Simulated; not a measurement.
# F12P4, PBE: a self-consistent calculation at fixed positions

Program: an electronic-structure code (development build), plane waves with its own PAW datasets. The cell is a known structure type with other elements put in, at an estimated volume. It was generated, and needn't be a real material.

## Input

Lengths are in Å, energies in eV and positions fractional. Keys for the starting density, mixing and convergence are left out.

```yaml
crystal:
  lattice:
    - [6.069042, 0.0, 0.0]
    - [0.0, 6.622459, 0.0]
    - [0.0, 0.0, 4.324851]
  atoms:
    - { symbol: F, position: [0.0269, 0.25, 0.901] }
    - { symbol: F, position: [0.4731, 0.75, 0.401] }
    - { symbol: F, position: [0.5269, 0.25, 0.599] }
    - { symbol: F, position: [0.9731, 0.75, 0.099] }
    - { symbol: F, position: [0.1646, 0.0633, 0.3675] }
    - { symbol: F, position: [0.3354, 0.9367, 0.8675] }
    - { symbol: F, position: [0.6646, 0.4367, 0.1325] }
    - { symbol: F, position: [0.8354, 0.5633, 0.6325] }
    - { symbol: F, position: [0.8354, 0.9367, 0.6325] }
    - { symbol: F, position: [0.6646, 0.0633, 0.1325] }
    - { symbol: F, position: [0.3354, 0.5633, 0.8675] }
    - { symbol: F, position: [0.1646, 0.4367, 0.3675] }
    - { symbol: P, position: [0.36724, 0.25, 0.05376] }
    - { symbol: P, position: [0.13276, 0.75, 0.55376] }
    - { symbol: P, position: [0.86724, 0.25, 0.44624] }
    - { symbol: P, position: [0.63276, 0.75, 0.94624] }
kpoints:
  mp_grid: { grid: [3, 3, 4], shift: [0.0, 0.0, 0.5] }
magnetization:
  spin_polarized: false
scf:
  occupations: { method: cold, width: 0.1338 }
  lower_state_search: "off"
hamiltonian:
  pseudopotentials: { kind: paw }
  xc: pbe
basis:
  ecutwfc: 420
```

## Result

- Free energy: -12711.3240 eV per cell, -794.4577 eV per atom (its zero depends on the PAW datasets)
- Energy extrapolated to zero smearing: -12711.3240 eV per cell
- Valence electrons: 104
- k-points at the start of the run: 8
- Spin: not polarised

Electrons near each atom are the smooth valence density's integral over a sphere (radii in Å: F 0.96, P 1.39). The spheres may overlap, only waves up to 11 Å⁻¹ are summed, and the values aren't ionic charges.

| Atom | Electrons |
|---|---|
| F 1 | 6.62 |
| F 2 | 6.62 |
| F 3 | 6.62 |
| F 4 | 6.62 |
| F 5 | 6.64 |
| F 6 | 6.64 |
| F 7 | 6.64 |
| F 8 | 6.64 |
| F 9 | 6.64 |
| F 10 | 6.64 |
| F 11 | 6.64 |
| F 12 | 6.64 |
| P 13 | 3.74 |
| P 14 | 3.74 |
| P 15 | 3.74 |
| P 16 | 3.74 |

Long-wave Fourier components of the smooth valence density, as its integral over the cell times exp(-iG·r), in electrons:

| h k l | d, Å | Re | Im |
|---|---|---|---|
| 0 1 1 | 3.621 | -2.42 | 0.00 |
| 0 1 -1 | 3.621 | 2.42 | 0.00 |
| 1 0 1 | 3.522 | -2.13 | 0.00 |
| 1 0 -1 | 3.522 | -2.13 | 0.00 |
| 0 2 0 | 3.311 | 2.27 | 0.00 |
| 1 1 1 | 3.110 | 2.65 | 0.00 |
| 1 1 -1 | 3.110 | 2.65 | 0.00 |
| 1 -1 1 | 3.110 | -2.65 | 0.00 |
| 1 -1 -1 | 3.110 | -2.65 | 0.00 |
| 2 0 0 | 3.034 | -0.68 | 0.00 |
| 2 1 0 | 2.759 | -16.4 | 0.00 |
| 2 -1 0 | 2.759 | 16.4 | 0.00 |
| 2 0 1 | 2.484 | -20.2 | 0.00 |
| 2 0 -1 | 2.484 | 20.2 | 0.00 |

This state isn't known to be the ground state.
